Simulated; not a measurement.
# Sb2Tm6, a composed functional: a self-consistent calculation at fixed positions

Program: an electronic-structure code (development build), plane waves with its own PAW datasets. The cell is a crystal's, with a point defect. It was generated, and needn't be a real material.

## Input

Lengths are in Å, energies in eV and positions fractional. Keys for the starting density, mixing and convergence are left out.

```yaml
crystal:
  lattice:
    - [8.401646, -0.374001, 0.081324]
    - [-4.524718, 7.169411, -0.200402]
    - [0.041836, -0.09489, 4.164699]
  atoms:
    - { symbol: Sb, position: [0.3467, 0.662414, 0.964553] }
    - { symbol: Sb, position: [0.669387, 0.348101, 0.041112] }
    - { symbol: Tm, position: [0.247364, 0.995881, 0.966009] }
    - { symbol: Tm, position: [0.777319, 0.772758, 0.996761] }
    - { symbol: Tm, position: [0.013948, 0.268238, 0.013433] }
    - { symbol: Tm, position: [0.582018, 0.009326, 0.544993] }
    - { symbol: Tm, position: [0.395882, 0.391059, 0.52229] }
    - { symbol: Tm, position: [0.016324, 0.610086, 0.490487] }
kpoints:
  mp_grid: { grid: [3, 3, 4], shift: [0.5, 0.5, 0.0] }
magnetization:
  spin_polarized: false
scf:
  occupations: { method: fermi_dirac, width: 0.0469 }
  lower_state_search: standard
hamiltonian:
  pseudopotentials: { kind: paw }
  xc: { exchange: r2scan, correlation: pbe }
basis:
  ecutwfc: 500
```

## Result

- Free energy: -90518.8578 eV per cell, -11314.8572 eV per atom (its zero depends on the PAW datasets)
- Energy extrapolated to zero smearing: -90518.5680 eV per cell
- Valence electrons: 168
- k-points at the start of the run: 19
- Spin: not polarised

Electrons near each atom are the smooth valence density's integral over a sphere (radii in Å: Sb 1.40, Tm 1.40). The spheres may overlap, only waves up to 11 Å⁻¹ are summed, and the values aren't ionic charges.

| Atom | Electrons |
|---|---|
| Sb 1 | 13.31 |
| Sb 2 | 13.29 |
| Tm 3 | 20.89 |
| Tm 4 | 20.84 |
| Tm 5 | 20.86 |
| Tm 6 | 20.84 |
| Tm 7 | 20.82 |
| Tm 8 | 20.86 |

Long-wave Fourier components of the smooth valence density, as its integral over the cell times exp(-iG·r), in electrons:

| h k l | d, Å | Re | Im |
|---|---|---|---|
| 1 -1 0 | 7.479 | -6.38 | -3.54 |
| 0 1 0 | 6.956 | -4.62 | -0.17 |
| 1 0 0 | 6.905 | -3.30 | -6.06 |
| 1 -2 0 | 4.221 | -20.2 | -2.09 |
| 2 -1 0 | 4.187 | -12.1 | 0.16 |
| 0 0 1 | 4.161 | 22.0 | 8.95 |
| 1 1 0 | 3.910 | -21.7 | 8.20 |
| 2 -2 0 | 3.739 | 3.70 | 0.13 |
| 1 -1 1 | 3.697 | 18.6 | 2.40 |
| 0 1 -1 | 3.643 | 19.8 | -6.37 |
| 1 -1 -1 | 3.578 | 22.4 | 3.35 |
| 1 0 -1 | 3.577 | 14.2 | 11.5 |
| 1 0 1 | 3.551 | 26.8 | -5.43 |
| 0 1 1 | 3.503 | 12.6 | 9.45 |

This state isn't known to be the ground state.
